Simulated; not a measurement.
# Mo2, a composed functional: a self-consistent calculation at fixed positions

Program: an electronic-structure code (development build), plane waves with its own PAW datasets. The system is an isolated atom, molecule or cluster in a periodic box.

## Input

Lengths are in Å, energies in eV and positions fractional. Keys for the starting density, mixing and convergence are left out.

```yaml
crystal:
  lattice:
    - [13.836511, 0.0, 0.0]
    - [0.0, 10.791799, 0.0]
    - [0.0, 0.0, 11.04109]
  atoms:
    - { symbol: Mo, position: [0.001871, 0.500421, 0.038221] }
    - { symbol: Mo, position: [0.158106, 0.412331, 0.849174] }
kpoints:
  mp_grid: { grid: [1, 1, 1], shift: [0.0, 0.0, 0.0] }
magnetization:
  spin_polarized: false
scf:
  occupations: { method: fermi_dirac }
  lower_state_search: "off"
hamiltonian:
  pseudopotentials: { kind: paw }
  xc: { exchange: r2scan, correlation: pbesol }
basis:
  ecutwfc: 500
```

## Result

- Free energy: -9931.0803 eV per cell, -4965.5402 eV per atom (its zero depends on the PAW datasets)
- Energy extrapolated to zero smearing: -9930.7926 eV per cell
- Valence electrons: 28
- k-points at the start of the run: 1
- Spin: not polarised

Electrons near each atom are the smooth valence density's integral over a sphere (radii in Å: Mo 1.40). The spheres may overlap, only waves up to 11 Å⁻¹ are summed, and the values aren't ionic charges.

| Atom | Electrons |
|---|---|
| Mo 1 | 12.12 |
| Mo 2 | 12.12 |

Long-wave Fourier components of the smooth valence density, as its integral over the cell times exp(-iG·r), in electrons:

| h k l | d, Å | Re | Im |
|---|---|---|---|
| 1 0 0 | 13.836 | 21.0 | -11.5 |
| 0 0 1 | 11.041 | 20.8 | 7.67 |
| 0 1 0 | 10.792 | -24.5 | -6.89 |
| 1 0 1 | 8.630 | 25.2 | -3.78 |
| 1 0 -1 | 8.630 | 8.18 | -9.43 |
| 1 1 0 | 8.510 | -24.3 | 5.66 |
| 1 -1 0 | 8.510 | -13.3 | 13.1 |
| 0 1 1 | 7.718 | -13.3 | -9.68 |
| 0 1 -1 | 7.718 | -23.8 | 1.90 |
| 2 0 0 | 6.918 | 7.47 | -11.8 |
| 1 1 1 | 6.740 | -22.4 | -2.82 |
| 1 1 -1 | 6.740 | -14.2 | 9.35 |
| 1 -1 1 | 6.740 | -21.8 | 9.81 |
| 1 -1 -1 | 6.740 | -2.42 | 5.13 |

A later search on this cell and these settings reached a state 413 meV per atom lower, so the state above isn't the ground state.
